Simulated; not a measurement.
# Ho2BaNiO5, PBE: a self-consistent calculation at fixed positions

Program: an electronic-structure code (development build), plane waves with its own PAW datasets. The cell matches entry 1006064 of the Crystallography Open Database, at 1.031 times its volume per atom.

## Input

Lengths are in Å, energies in eV and positions fractional. Keys for the starting density, mixing and convergence are left out.

```yaml
crystal:
  lattice:
    - [0.0, 5.791175, 0.0]
    - [3.793346, 0.0, 0.0]
    - [1.896673, 2.895588, -5.694031]
  atoms:
    - { symbol: Ho, position: [0.2025, 0.7025, 0.595] }
    - { symbol: Ho, position: [0.7975, 0.2975, 0.405] }
    - { symbol: Ba, position: [0.5, 0.5, 0.0] }
    - { symbol: Ni, position: [0.0, 0.0, 0.0] }
    - { symbol: O, position: [0.3909, 0.1495, 0.701] }
    - { symbol: O, position: [0.9081, 0.1495, 0.701] }
    - { symbol: O, position: [0.6091, 0.8505, 0.299] }
    - { symbol: O, position: [0.0919, 0.8505, 0.299] }
    - { symbol: O, position: [0.0, 0.5, 0.0] }
kpoints:
  mp_grid: { grid: [4, 5, 3], shift: [0.5, 0.0, 0.5] }
magnetization:
  spin_polarized: false
scf:
  occupations: { method: methfessel_paxton, width: 0.0126 }
  lower_state_search: "off"
hamiltonian:
  pseudopotentials: { kind: paw }
  xc: pbe
basis:
  ecutwfc: 420
```

## Result

- Free energy: -37269.0227 eV per cell, -4141.0025 eV per atom (its zero depends on the PAW datasets)
- Energy extrapolated to zero smearing: -37269.0230 eV per cell
- Valence electrons: 100
- k-points at the start of the run: 30
- Spin: not polarised

Electrons near each atom are the smooth valence density's integral over a sphere (radii in Å: Ho 1.40, Ba 1.40, Ni 1.38, O 0.95). The spheres may overlap, only waves up to 11 Å⁻¹ are summed, and the values aren't ionic charges.

| Atom | Electrons |
|---|---|
| Ho 1 | 19.07 |
| Ho 2 | 19.07 |
| Ba 3 | 7.35 |
| Ni 4 | 17.94 |
| O 5 | 5.62 |
| O 6 | 5.62 |
| O 7 | 5.62 |
| O 8 | 5.62 |
| O 9 | 5.74 |

Long-wave Fourier components of the smooth valence density, as its integral over the cell times exp(-iG·r), in electrons:

| h k l | d, Å | Re | Im |
|---|---|---|---|
| 0 0 1 | 5.694 | -7.65 | 0.00 |
| 1 0 0 | 5.162 | 26.1 | 0.00 |
| 1 0 1 | 5.162 | 26.1 | 0.00 |
| 0 1 0 | 3.599 | 7.94 | 0.00 |
| 0 1 1 | 3.599 | 7.94 | 0.00 |
| 1 0 2 | 3.175 | -8.26 | 0.00 |
| 1 0 -1 | 3.175 | -8.27 | 0.00 |
| 1 1 1 | 3.173 | -14.3 | 0.00 |
| 1 -1 0 | 3.173 | -14.3 | 0.00 |
| 2 0 1 | 2.896 | 29.7 | 0.00 |
| 0 0 2 | 2.847 | 16.0 | 0.00 |
| 1 1 0 | 2.772 | 32.6 | 0.00 |
| 1 1 2 | 2.772 | 32.6 | 0.00 |
| 1 -1 1 | 2.772 | 32.6 | 0.00 |

This state isn't known to be the ground state.
